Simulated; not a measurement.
# LiSi3Pt, PBE: a self-consistent calculation at fixed positions

Program: an electronic-structure code (development build), plane waves with its own PAW datasets. The cell is a known structure type with other elements put in, then strained and with its atoms displaced. It was generated, and needn't be a real material.

## Input

Lengths are in Å, energies in eV and positions fractional. Keys for the starting density, mixing and convergence are left out.

```yaml
crystal:
  lattice:
    - [0.110735, 4.166997, -0.018929]
    - [4.152605, 0.110735, 0.024807]
    - [2.100134, 2.162929, -5.308718]
  atoms:
    - { symbol: Li, position: [0.616993, 0.596225, 0.771471] }
    - { symbol: Si, position: [0.749387, 0.25359, 0.494689] }
    - { symbol: Si, position: [0.263224, 0.716781, 0.50091] }
    - { symbol: Pt, position: [0.060761, 0.956338, 0.003209] }
    - { symbol: Si, position: [0.400521, 0.412857, 0.205092] }
kpoints:
  mp_grid: { grid: [5, 5, 4], shift: [0.0, 0.0, 0.5] }
magnetization:
  spin_polarized: false
scf:
  occupations: { method: fermi_dirac }
  lower_state_search: "off"
hamiltonian:
  pseudopotentials: { kind: paw }
  xc: pbe
basis:
  ecutwfc: 420
```

## Result

- Free energy: -14632.6036 eV per cell, -2926.5207 eV per atom (its zero depends on the PAW datasets)
- Energy extrapolated to zero smearing: -14632.5579 eV per cell
- Valence electrons: 33
- k-points at the start of the run: 50
- Spin: not polarised

Electrons near each atom are the smooth valence density's integral over a sphere (radii in Å: Li 1.40, Si 1.40, Pt 1.40). The spheres may overlap, only waves up to 11 Å⁻¹ are summed, and the values aren't ionic charges.

| Atom | Electrons |
|---|---|
| Li 1 | 3.12 |
| Si 2 | 3.03 |
| Si 3 | 3.05 |
| Pt 4 | 16.61 |
| Si 5 | 3.20 |

Long-wave Fourier components of the smooth valence density, as its integral over the cell times exp(-iG·r), in electrons:

| h k l | d, Å | Re | Im |
|---|---|---|---|
| 0 0 1 | 5.311 | 11.1 | -0.45 |
| 1 0 1 | 3.888 | 9.29 | -5.46 |
| 0 1 0 | 3.880 | 8.93 | 3.84 |
| 1 0 0 | 3.863 | 8.97 | -4.54 |
| 0 1 1 | 3.848 | 10.3 | 2.98 |
| 1 1 1 | 3.020 | 11.7 | -1.48 |
| 1 -1 0 | 2.863 | 9.21 | -6.31 |
| 1 0 2 | 2.710 | 10.0 | -4.88 |
| 0 1 -1 | 2.709 | 10.6 | 3.76 |
| 1 0 -1 | 2.684 | 10.3 | -2.64 |
| 0 1 2 | 2.677 | 10.7 | 1.48 |
| 0 0 2 | 2.656 | 8.69 | -0.20 |
| 1 1 0 | 2.627 | 11.3 | -2.04 |
| 1 1 2 | 2.623 | 10.6 | -0.18 |

This state isn't known to be the ground state.
